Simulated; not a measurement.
# Rb3F6Tl, BLYP with spin-orbit coupling: a self-consistent calculation at fixed positions

Program: an electronic-structure code (development build), plane waves with its own PAW datasets. The cell matches entry 1529657 of the Crystallography Open Database, at 1.024 times its volume per atom.

## Input

Lengths are in Å, energies in eV and positions fractional. Keys for the starting density, mixing and convergence are left out.

```yaml
crystal:
  lattice:
    - [0.0, 6.582411, 0.0]
    - [6.582411, 0.0, 0.0]
    - [3.291206, 3.291206, -4.752844]
  atoms:
    - { symbol: Rb, position: [0.5, 0.5, 0.0] }
    - { symbol: F, position: [0.21, 0.21, 0.58] }
    - { symbol: F, position: [0.79, 0.79, 0.42] }
    - { symbol: Rb, position: [0.75, 0.25, 0.5] }
    - { symbol: Rb, position: [0.25, 0.75, 0.5] }
    - { symbol: F, position: [0.0, 0.29, 0.0] }
    - { symbol: F, position: [0.29, 0.0, 0.0] }
    - { symbol: F, position: [0.0, 0.71, 0.0] }
    - { symbol: F, position: [0.71, 0.0, 0.0] }
    - { symbol: Tl, position: [0.0, 0.0, 0.0] }
kpoints:
  mp_grid: { grid: [4, 4, 4], shift: [0.0, 0.0, 0.0] }
magnetization:
  noncollinear: true
  spin_orbit: true
scf:
  occupations: { method: gaussian, width: 0.0251 }
hamiltonian:
  pseudopotentials: { kind: paw_fr }
  xc: blyp
basis:
  ecutwfc: 420
```

## Result

- Free energy: -26216.7661 eV per cell, -2621.6766 eV per atom (its zero depends on the PAW datasets)
- Energy extrapolated to zero smearing: -26216.7661 eV per cell
- Valence electrons: 82
- k-points at the start of the run: 13
- Spin: spinor wavefunctions, with every site's spin moment under 0.01 μB

Electrons near each atom are the smooth valence density's integral over a sphere (radii in Å: Rb 1.40, F 0.96, Tl 1.40). The spheres may overlap, only waves up to 11 Å⁻¹ are summed, and the values aren't ionic charges.

| Atom | Electrons |
|---|---|
| Rb 1 | 7.43 |
| F 2 | 6.75 |
| F 3 | 6.75 |
| Rb 4 | 7.46 |
| Rb 5 | 7.46 |
| F 6 | 6.79 |
| F 7 | 6.79 |
| F 8 | 6.79 |
| F 9 | 6.79 |
| Tl 10 | 12.56 |

Long-wave Fourier components of the smooth valence density, as its integral over the cell times exp(-iG·r), in electrons:

| h k l | d, Å | Re | Im |
|---|---|---|---|
| 0 1 0 | 5.412 | 16.8 | 0.00 |
| 1 0 0 | 5.412 | 16.8 | 0.00 |
| 0 1 1 | 5.412 | 16.8 | 0.00 |
| 1 0 1 | 5.412 | 16.8 | 0.00 |
| 0 0 1 | 4.753 | 17.9 | 0.00 |
| 1 1 1 | 4.654 | 9.70 | 0.00 |
| 1 -1 0 | 4.654 | 9.70 | 0.00 |
| 1 1 0 | 3.325 | 5.58 | 0.00 |
| 1 -1 1 | 3.325 | 5.58 | 0.00 |
| 1 -1 -1 | 3.325 | 5.58 | 0.00 |
| 1 1 2 | 3.325 | 5.58 | 0.00 |
| 0 2 1 | 3.291 | 34.8 | 0.00 |
| 2 0 1 | 3.291 | 34.8 | 0.00 |
| 0 1 2 | 2.855 | 3.37 | 0.00 |

This state isn't known to be the ground state.
